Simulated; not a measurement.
# Rh4Si4, a composed functional: a self-consistent calculation at fixed positions

Program: an electronic-structure code (development build), plane waves with its own PAW datasets. The cell is strained, with displaced atoms. It was generated, and needn't be a real material.

## Input

Lengths are in Å, energies in eV and positions fractional. Keys for the starting density, mixing and convergence are left out.

```yaml
crystal:
  lattice:
    - [4.696509, -0.028352, -0.037215]
    - [-0.028228, 4.683812, 0.069487]
    - [2.179468, 0.062326, 4.948364]
  atoms:
    - { symbol: Rh, position: [0.210069, 0.868125, 0.102524] }
    - { symbol: Rh, position: [0.265283, 0.341796, 0.381472] }
    - { symbol: Rh, position: [0.801364, 0.144235, 0.883923] }
    - { symbol: Rh, position: [0.681316, 0.681302, 0.64169] }
    - { symbol: Si, position: [0.211707, 0.887811, 0.58463] }
    - { symbol: Si, position: [0.303383, 0.399195, 0.8944] }
    - { symbol: Si, position: [0.774098, 0.14032, 0.436376] }
    - { symbol: Si, position: [0.714356, 0.668614, 0.089836] }
kpoints:
  mp_grid: { grid: [4, 4, 4], shift: [0.0, 0.0, 0.0] }
magnetization:
  spin_polarized: false
scf:
  occupations: { method: fermi_dirac }
  lower_state_search: "off"
hamiltonian:
  pseudopotentials: { kind: paw }
  xc: { exchange: pbe, correlation: pbe }
basis:
  ecutwfc: 420
```

## Result

- Free energy: -28159.5400 eV per cell, -3519.9425 eV per atom (its zero depends on the PAW datasets)
- Energy extrapolated to zero smearing: -28159.5147 eV per cell
- Valence electrons: 84
- k-points at the start of the run: 36
- Spin: not polarised

Electrons near each atom are the smooth valence density's integral over a sphere (radii in Å: Rh 1.40, Si 1.40). The spheres may overlap, only waves up to 11 Å⁻¹ are summed, and the values aren't ionic charges.

| Atom | Electrons |
|---|---|
| Rh 1 | 16.56 |
| Rh 2 | 16.55 |
| Rh 3 | 16.61 |
| Rh 4 | 16.76 |
| Si 5 | 3.79 |
| Si 6 | 3.84 |
| Si 7 | 3.73 |
| Si 8 | 3.62 |

Long-wave Fourier components of the smooth valence density, as its integral over the cell times exp(-iG·r), in electrons:

| h k l | d, Å | Re | Im |
|---|---|---|---|
| 0 0 1 | 4.964 | 2.22 | 2.85 |
| 0 1 0 | 4.682 | 4.85 | 0.63 |
| 1 0 0 | 4.312 | 0.36 | -1.37 |
| 1 0 1 | 4.176 | -21.8 | -1.44 |
| 0 1 1 | 3.458 | 13.0 | 1.69 |
| 0 1 -1 | 3.356 | 19.5 | 0.74 |
| 1 -1 0 | 3.209 | 9.82 | 5.42 |
| 1 1 0 | 3.136 | 5.09 | -2.81 |
| 1 1 1 | 3.121 | 28.9 | 0.85 |
| 1 -1 1 | 3.112 | -28.7 | -2.36 |
| 1 0 -1 | 2.759 | 31.3 | 2.97 |
| 1 0 2 | 2.653 | 2.05 | -0.30 |
| 0 0 2 | 2.482 | 3.23 | 0.42 |
| 1 -1 -1 | 2.410 | -10.9 | -4.46 |

This state isn't known to be the ground state.
